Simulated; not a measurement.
# SrFeO2, HSE06: a self-consistent calculation at fixed positions

Program: an electronic-structure code (development build), plane waves with its own PAW datasets. The cell is strained, with displaced atoms. It was generated, and needn't be a real material.

## Input

Lengths are in Å, energies in eV and positions fractional. Keys for the starting density, mixing and convergence are left out.

```yaml
crystal:
  lattice:
    - [4.190444, -0.09144, -0.076631]
    - [-0.09144, 4.020081, -0.088603]
    - [-0.066719, -0.077142, 3.618937]
  atoms:
    - { symbol: Sr, position: [0.524798, 0.508988, 0.57332] }
    - { symbol: Fe, position: [0.022843, 0.025452, 0.009405], spin: 4.0 }
    - { symbol: O, position: [0.52587, 0.061354, 0.967477] }
    - { symbol: O, position: [0.945605, 0.516242, 0.96773] }
kpoints:
  mp_grid: { grid: [4, 5, 5], shift: [0, 0, 0] }
magnetization:
  spin_polarized: true
scf:
  occupations: { method: fermi_dirac }
hamiltonian:
  pseudopotentials: { kind: paw }
  xc: hse06
basis:
  ecutwfc: 420
```

## Result

- Free energy: -9163.0690 eV per cell, -2290.7672 eV per atom (its zero depends on the PAW datasets)
- Energy extrapolated to zero smearing: -9163.0690 eV per cell
- Valence electrons: 38
- k-points at the start of the run: 51
- Spin: collinear
- Total spin moment of the cell: about 4.0 μB

Electrons near each atom are the smooth valence density's integral over a sphere (radii in Å: Sr 1.40, Fe 1.40, O 0.95). The spheres may overlap, only waves up to 11 Å⁻¹ are summed, and the values aren't ionic charges. The spin moments are the program's own, from other spheres that don't overlap.

| Atom | Electrons | Spin moment, μB |
|---|---|---|
| Sr 1 | 8.19 | 0.00 |
| Fe 2 | 15.33 | 3.46 |
| O 3 | 5.69 | 0.14 |
| O 4 | 5.72 | 0.14 |

Long-wave Fourier components of the smooth valence density, as its integral over the cell times exp(-iG·r), in electrons:

| h k l | d, Å | Re | Im |
|---|---|---|---|
| 1 0 0 | 4.185 | 6.29 | 1.79 |
| 0 1 0 | 4.014 | 6.10 | -3.13 |
| 0 0 1 | 3.614 | 17.1 | 3.88 |
| 1 -1 0 | 2.966 | 7.26 | -3.24 |
| 1 1 0 | 2.833 | 6.66 | -2.94 |
| 1 0 -1 | 2.789 | 15.1 | 2.51 |
| 0 1 -1 | 2.748 | 14.0 | -0.55 |
| 1 0 1 | 2.685 | 13.0 | -2.43 |
| 0 1 1 | 2.628 | 13.5 | -5.32 |
| 1 -1 1 | 2.299 | 0.62 | -2.47 |
| 1 1 -1 | 2.294 | -0.09 | -0.72 |
| 1 -1 -1 | 2.286 | -0.58 | -1.32 |
| 1 1 1 | 2.170 | 0.03 | -1.81 |
| 2 0 0 | 2.092 | 16.6 | -2.30 |

This state isn't known to be the ground state. A hybrid can settle in a wrong state on a partly filled d or f shell, so these values are doubtful.
